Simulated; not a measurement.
# Se4Nd2, HSE06: a self-consistent calculation at fixed positions

Program: an electronic-structure code (development build), plane waves with its own PAW datasets. The cell is a known structure type with other elements put in, at an estimated volume. It was generated, and needn't be a real material.

## Input

Lengths are in Å, energies in eV and positions fractional. Keys for the starting density, mixing and convergence are left out.

```yaml
crystal:
  lattice:
    - [4.159324, 0.0, 0.0]
    - [0.0, 4.159324, 0.0]
    - [0.0, 0.0, 8.498384]
  atoms:
    - { symbol: Se, position: [0.0, 0.0, 0.0] }
    - { symbol: Se, position: [0.5, 0.5, 0.0] }
    - { symbol: Se, position: [0.5, 0.0, 0.63] }
    - { symbol: Se, position: [0.0, 0.5, 0.37] }
    - { symbol: Nd, position: [0.5, 0.0, 0.27], spin: 3.0 }
    - { symbol: Nd, position: [0.0, 0.5, 0.73], spin: 3.0 }
kpoints:
  mp_grid: { grid: [3, 3, 1], shift: [0, 0, 0] }
magnetization:
  spin_polarized: true
scf:
  occupations: { method: fermi_dirac }
hamiltonian:
  pseudopotentials: { kind: paw }
  xc: hse06
basis:
  ecutwfc: 420
```

## Result

The hybrid ran on the mesh above. Its free energy and density were then corrected to a 4×4×2 mesh, by adding the change that a PBE run showed between the two meshes.

- Free energy: -36560.6419 eV per cell, -6093.4403 eV per atom (its zero depends on the PAW datasets)
- Valence electrons: 92
- Spin: collinear
- Total spin moment of the cell: about 6.0 μB

Electrons near each atom are the smooth valence density's integral over a sphere (radii in Å: Se 1.40, Nd 1.40). The spheres may overlap, only waves up to 11 Å⁻¹ are summed, and the values aren't ionic charges. The spin moments are the program's own, from other spheres that don't overlap.

| Atom | Electrons | Spin moment, μB |
|---|---|---|
| Se 1 | 14.93 | -0.04 |
| Se 2 | 14.93 | -0.04 |
| Se 3 | 15.11 | -0.04 |
| Se 4 | 15.11 | -0.04 |
| Nd 5 | 11.37 | 3.02 |
| Nd 6 | 11.37 | 3.02 |

Long-wave Fourier components of the smooth valence density, as its integral over the cell times exp(-iG·r), in electrons:

| h k l | d, Å | Re | Im |
|---|---|---|---|
| 0 0 1 | 8.498 | 6.32 | 0.00 |
| 0 0 2 | 4.249 | 6.67 | 0.00 |
| 0 1 1 | 3.736 | 0.00 | 1.90 |
| 0 1 -1 | 3.736 | 0.00 | -1.90 |
| 1 0 1 | 3.736 | 0.00 | -1.90 |
| 1 0 -1 | 3.736 | 0.00 | 1.90 |
| 0 1 2 | 2.972 | 0.00 | -18.5 |
| 0 1 -2 | 2.972 | 0.00 | 18.5 |
| 1 0 2 | 2.972 | 0.00 | 18.5 |
| 1 0 -2 | 2.972 | 0.00 | -18.5 |
| 1 1 0 | 2.941 | -12.8 | 0.00 |
| 1 -1 0 | 2.941 | -12.8 | 0.00 |
| 0 0 3 | 2.833 | 41.2 | 0.00 |
| 1 1 1 | 2.779 | 36.3 | 0.00 |

This state isn't known to be the ground state. A hybrid can settle in a wrong state on a partly filled d or f shell, so these values are doubtful.
